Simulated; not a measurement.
# PbTiN3, HSE06: a self-consistent calculation at fixed positions

Program: an electronic-structure code (development build), plane waves with its own PAW datasets. The cell is a known structure type with other elements put in, at an estimated volume. It was generated, and needn't be a real material.

## Input

Lengths are in Å, energies in eV and positions fractional. Keys for the starting density, mixing and convergence are left out.

```yaml
crystal:
  lattice:
    - [3.894443, 0.0, 0.0]
    - [0.0, 3.894443, 0.0]
    - [0.0, 0.0, 4.130246]
  atoms:
    - { symbol: Pb, position: [0.0, 0.0, 0.0] }
    - { symbol: Ti, position: [0.5, 0.5, 0.5368], spin: 1.0 }
    - { symbol: "N", position: [0.5, 0.5, 0.11] }
    - { symbol: "N", position: [0.5, 0.0, 0.609] }
    - { symbol: "N", position: [0.0, 0.5, 0.609] }
kpoints:
  mp_grid: { grid: [5, 5, 4], shift: [0, 0, 0] }
magnetization:
  spin_polarized: true
scf:
  occupations: { method: fermi_dirac }
hamiltonian:
  pseudopotentials: { kind: paw }
  xc: hse06
basis:
  ecutwfc: 420
```

## Result

- Free energy: -15557.7988 eV per cell, -3111.5598 eV per atom (its zero depends on the PAW datasets)
- Energy extrapolated to zero smearing: -15557.7835 eV per cell
- Valence electrons: 41
- k-points at the start of the run: 18
- Spin: collinear
- Total spin moment of the cell: about -3.0 μB

Electrons near each atom are the smooth valence density's integral over a sphere (radii in Å: Pb 1.40, Ti 1.40, N 1.02). The spheres may overlap, only waves up to 11 Å⁻¹ are summed, and the values aren't ionic charges. The spin moments are the program's own, from other spheres that don't overlap.

| Atom | Electrons | Spin moment, μB |
|---|---|---|
| Pb 1 | 11.87 | -0.07 |
| Ti 2 | 12.39 | 0.13 |
| N 3 | 4.79 | -0.69 |
| N 4 | 4.76 | -0.91 |
| N 5 | 4.76 | -0.91 |

Long-wave Fourier components of the smooth valence density, as its integral over the cell times exp(-iG·r), in electrons:

| h k l | d, Å | Re | Im |
|---|---|---|---|
| 0 0 1 | 4.130 | -2.19 | 4.54 |
| 0 1 0 | 3.894 | -3.39 | 0.00 |
| 1 0 0 | 3.894 | -3.39 | 0.00 |
| 0 1 1 | 2.833 | 11.3 | 0.46 |
| 0 1 -1 | 2.833 | 11.3 | -0.46 |
| 1 0 1 | 2.833 | 11.3 | 0.46 |
| 1 0 -1 | 2.833 | 11.3 | -0.46 |
| 1 1 0 | 2.754 | 10.4 | 0.00 |
| 1 -1 0 | 2.754 | 10.4 | 0.00 |
| 1 1 1 | 2.291 | 5.78 | -3.57 |
| 1 1 -1 | 2.291 | 5.78 | 3.57 |
| 1 -1 1 | 2.291 | 5.78 | -3.57 |
| 1 -1 -1 | 2.291 | 5.78 | 3.57 |
| 0 0 2 | 2.065 | 10.2 | -8.69 |

This state isn't known to be the ground state. A hybrid can settle in a wrong state on a partly filled d or f shell, so these values are doubtful.
